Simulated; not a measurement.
# Ba2S6Ta2, LDA with spin-orbit coupling: a self-consistent calculation at fixed positions

Program: an electronic-structure code (development build), plane waves with its own PAW datasets. The cell matches entry 4343774 of the Crystallography Open Database, at 0.997 times its volume per atom.

## Input

Lengths are in Å, energies in eV and positions fractional. Keys for the starting density, mixing and convergence are left out.

```yaml
crystal:
  lattice:
    - [6.839964, 0.0, 0.0]
    - [-3.419982, 5.923583, 0.0]
    - [0.0, 0.0, 5.738936]
  atoms:
    - { symbol: Ba, position: [0.3333, 0.6667, 0.75] }
    - { symbol: Ba, position: [0.6666, 0.3333, 0.25] }
    - { symbol: S, position: [0.1686, 0.3372, 0.25] }
    - { symbol: S, position: [0.8314, 0.1686, 0.75] }
    - { symbol: S, position: [0.6628, 0.8314, 0.25] }
    - { symbol: S, position: [0.8314, 0.6628, 0.75] }
    - { symbol: S, position: [0.1686, 0.8314, 0.25] }
    - { symbol: S, position: [0.3372, 0.1686, 0.75] }
    - { symbol: Ta, position: [0.0, 0.0, 0.0] }
    - { symbol: Ta, position: [0.0, 0.0, 0.5] }
kpoints:
  mp_grid: { grid: [3, 3, 3], shift: [0.0, 0.0, 0.5] }
magnetization:
  noncollinear: true
  spin_orbit: true
scf:
  occupations: { method: fermi_dirac }
hamiltonian:
  pseudopotentials: { kind: paw_fr }
  xc: lda
basis:
  ecutwfc: 420
```

## Result

- Free energy: -36209.8411 eV per cell, -3620.9841 eV per atom (its zero depends on the PAW datasets)
- Energy extrapolated to zero smearing: -36209.7772 eV per cell
- Valence electrons: 82
- k-points at the start of the run: 8
- Spin: spinor wavefunctions, with every site's spin moment under 0.01 μB

Electrons near each atom are the smooth valence density's integral over a sphere (radii in Å: Ba 1.40, S 1.32, Ta 1.40). The spheres may overlap, only waves up to 11 Å⁻¹ are summed, and the values aren't ionic charges.

| Atom | Electrons |
|---|---|
| Ba 1 | 7.29 |
| Ba 2 | 7.29 |
| S 3 | 5.43 |
| S 4 | 5.43 |
| S 5 | 5.43 |
| S 6 | 5.43 |
| S 7 | 5.43 |
| S 8 | 5.43 |
| Ta 9 | 11.43 |
| Ta 10 | 11.43 |

Long-wave Fourier components of the smooth valence density, as its integral over the cell times exp(-iG·r), in electrons:

| h k l | d, Å | Re | Im |
|---|---|---|---|
| 0 1 0 | 5.924 | 18.5 | 0.00 |
| 1 0 0 | 5.924 | 18.5 | 0.00 |
| 1 -1 0 | 5.924 | 18.5 | 0.00 |
| 0 1 1 | 4.122 | -2.20 | 0.00 |
| 0 1 -1 | 4.122 | 2.20 | 0.00 |
| 1 0 1 | 4.122 | 2.19 | 0.00 |
| 1 0 -1 | 4.122 | -2.19 | 0.00 |
| 1 -1 1 | 4.122 | -2.19 | 0.00 |
| 1 -1 -1 | 4.122 | 2.19 | 0.00 |
| 1 1 0 | 3.420 | 16.9 | 0.00 |
| 1 -2 0 | 3.420 | 16.9 | 0.00 |
| 2 -1 0 | 3.420 | 16.9 | 0.01 |
| 0 2 0 | 2.962 | 1.84 | 0.00 |
| 2 0 0 | 2.962 | 1.85 | 0.00 |

This state isn't known to be the ground state.
